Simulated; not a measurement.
# Ce4Se3O4, PBE: a self-consistent calculation at fixed positions

Program: an electronic-structure code (development build), plane waves with its own PAW datasets. The cell is a slab in vacuum. It was generated, and needn't be a real material.

## Input

Lengths are in Å, energies in eV and positions fractional. Keys for the starting density, mixing and convergence are left out.

```yaml
crystal:
  lattice:
    - [8.459347, 0.0, 0.0]
    - [-0.000707, -4.019692, 0.0]
    - [0.0, 0.0, 17.87581]
  atoms:
    - { symbol: Ce, position: [0.992784, 0.505907, 0.350433] }
    - { symbol: Ce, position: [0.497262, 0.032586, 0.000479] }
    - { symbol: Ce, position: [0.247024, 0.493253, 0.131033] }
    - { symbol: Ce, position: [0.756307, 0.504362, 0.128663] }
    - { symbol: Se, position: [0.344832, 0.98141, 0.250753] }
    - { symbol: Se, position: [0.653474, 0.040687, 0.253428] }
    - { symbol: Se, position: [0.992562, 0.998426, 0.219863] }
    - { symbol: O, position: [0.240385, 0.001594, 0.059575] }
    - { symbol: O, position: [0.747689, 0.032764, 0.060472] }
    - { symbol: O, position: [0.992766, 0.477684, 0.056227] }
    - { symbol: O, position: [0.503034, 0.516882, 0.078351] }
kpoints:
  mp_grid: { grid: [2, 5, 1], shift: [0.0, 0.5, 0.0] }
magnetization:
  spin_polarized: false
scf:
  occupations: { method: fermi_dirac }
  lower_state_search: "off"
hamiltonian:
  pseudopotentials: { kind: paw }
  xc: pbe
basis:
  ecutwfc: 420
```

## Result

- Free energy: -44989.0504 eV per cell, -4089.9137 eV per atom (its zero depends on the PAW datasets)
- Energy extrapolated to zero smearing: -44988.5871 eV per cell
- Valence electrons: 120
- k-points at the start of the run: 6
- Spin: not polarised

Electrons near each atom are the smooth valence density's integral over a sphere (radii in Å: Ce 1.40, Se 1.40, O 0.95). The spheres may overlap, only waves up to 11 Å⁻¹ are summed, and the values aren't ionic charges.

| Atom | Electrons |
|---|---|
| Ce 1 | 9.24 |
| Ce 2 | 9.34 |
| Ce 3 | 9.27 |
| Ce 4 | 9.33 |
| Se 5 | 14.91 |
| Se 6 | 14.88 |
| Se 7 | 15.00 |
| O 8 | 5.55 |
| O 9 | 5.58 |
| O 10 | 5.41 |
| O 11 | 5.66 |

Long-wave Fourier components of the smooth valence density, as its integral over the cell times exp(-iG·r), in electrons:

| h k l | d, Å | Re | Im |
|---|---|---|---|
| 0 0 1 | 17.876 | 45.3 | -82.9 |
| 0 0 2 | 8.938 | -22.3 | -32.9 |
| 1 0 0 | 8.459 | -0.87 | 1.30 |
| 1 0 1 | 7.646 | -10.4 | -5.47 |
| 1 0 -1 | 7.646 | -12.4 | 5.36 |
| 1 0 2 | 6.144 | -7.63 | 3.03 |
| 1 0 -2 | 6.144 | -7.19 | -3.67 |
| 0 0 3 | 5.959 | 5.65 | 5.36 |
| 1 0 3 | 4.871 | -5.99 | -5.28 |
| 1 0 -3 | 4.871 | -6.65 | 6.70 |
| 0 0 4 | 4.469 | 22.5 | -16.3 |
| 2 0 0 | 4.230 | 3.87 | 1.82 |
| 2 0 1 | 4.116 | -2.62 | 0.67 |
| 2 0 -1 | 4.116 | -5.83 | -0.59 |

This state isn't known to be the ground state.
